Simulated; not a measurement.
# Ho2Li6, PBE: a self-consistent calculation at fixed positions

Program: an electronic-structure code (development build), plane waves with its own PAW datasets. The cell is a slab in vacuum. It was generated, and needn't be a real material.

## Input

Lengths are in Å, energies in eV and positions fractional. Keys for the starting density, mixing and convergence are left out.

```yaml
crystal:
  lattice:
    - [5.381245, 0.0, 0.0]
    - [-0.762778, 6.360436, 0.0]
    - [0.0, 0.0, 11.651487]
  atoms:
    - { symbol: Ho, position: [0.483263, 0.089269, 0.13253] }
    - { symbol: Ho, position: [0.648422, 0.682548, 0.023245] }
    - { symbol: Li, position: [0.223907, 0.517939, 0.309047] }
    - { symbol: Li, position: [0.138731, 0.742805, 0.177457] }
    - { symbol: Li, position: [0.771073, 0.799263, 0.234697] }
    - { symbol: Li, position: [0.611714, 0.489676, 0.273904] }
    - { symbol: Li, position: [0.988578, 0.215882, 0.119666] }
    - { symbol: Li, position: [0.132903, 0.516333, 0.054871] }
kpoints:
  mp_grid: { grid: [4, 3, 1], shift: [0.5, 0.0, 0.0] }
magnetization:
  spin_polarized: false
scf:
  occupations: { method: fermi_dirac }
  lower_state_search: "off"
hamiltonian:
  pseudopotentials: { kind: paw }
  xc: pbe
basis:
  ecutwfc: 420
```

## Result

- Free energy: -23855.5835 eV per cell, -2981.9479 eV per atom (its zero depends on the PAW datasets)
- Energy extrapolated to zero smearing: -23854.8217 eV per cell
- Valence electrons: 60
- k-points at the start of the run: 6
- Spin: not polarised

Electrons near each atom are the smooth valence density's integral over a sphere (radii in Å: Ho 1.40, Li 1.40). The spheres may overlap, only waves up to 11 Å⁻¹ are summed, and the values aren't ionic charges.

| Atom | Electrons |
|---|---|
| Ho 1 | 18.98 |
| Ho 2 | 18.98 |
| Li 3 | 2.52 |
| Li 4 | 2.87 |
| Li 5 | 2.82 |
| Li 6 | 2.66 |
| Li 7 | 2.67 |
| Li 8 | 2.74 |

Long-wave Fourier components of the smooth valence density, as its integral over the cell times exp(-iG·r), in electrons:

| h k l | d, Å | Re | Im |
|---|---|---|---|
| 0 0 1 | 11.652 | 38.5 | -31.8 |
| 0 1 0 | 6.360 | 1.76 | 10.0 |
| 0 0 2 | 5.826 | 9.47 | -27.9 |
| 0 1 1 | 5.583 | 0.81 | 3.87 |
| 0 1 -1 | 5.583 | 3.51 | 15.1 |
| 1 0 0 | 5.343 | -23.5 | 10.5 |
| 1 0 1 | 4.857 | -17.2 | 22.7 |
| 1 0 -1 | 4.857 | -17.9 | -0.91 |
| 1 -1 0 | 4.354 | 3.17 | -3.33 |
| 0 1 2 | 4.296 | -10.3 | -1.17 |
| 0 1 -2 | 4.296 | -2.01 | 24.6 |
| 1 -1 1 | 4.079 | 0.04 | 4.38 |
| 1 -1 -1 | 4.079 | 10.3 | -7.15 |
| 1 0 2 | 3.938 | -4.72 | 24.4 |

This state isn't known to be the ground state.
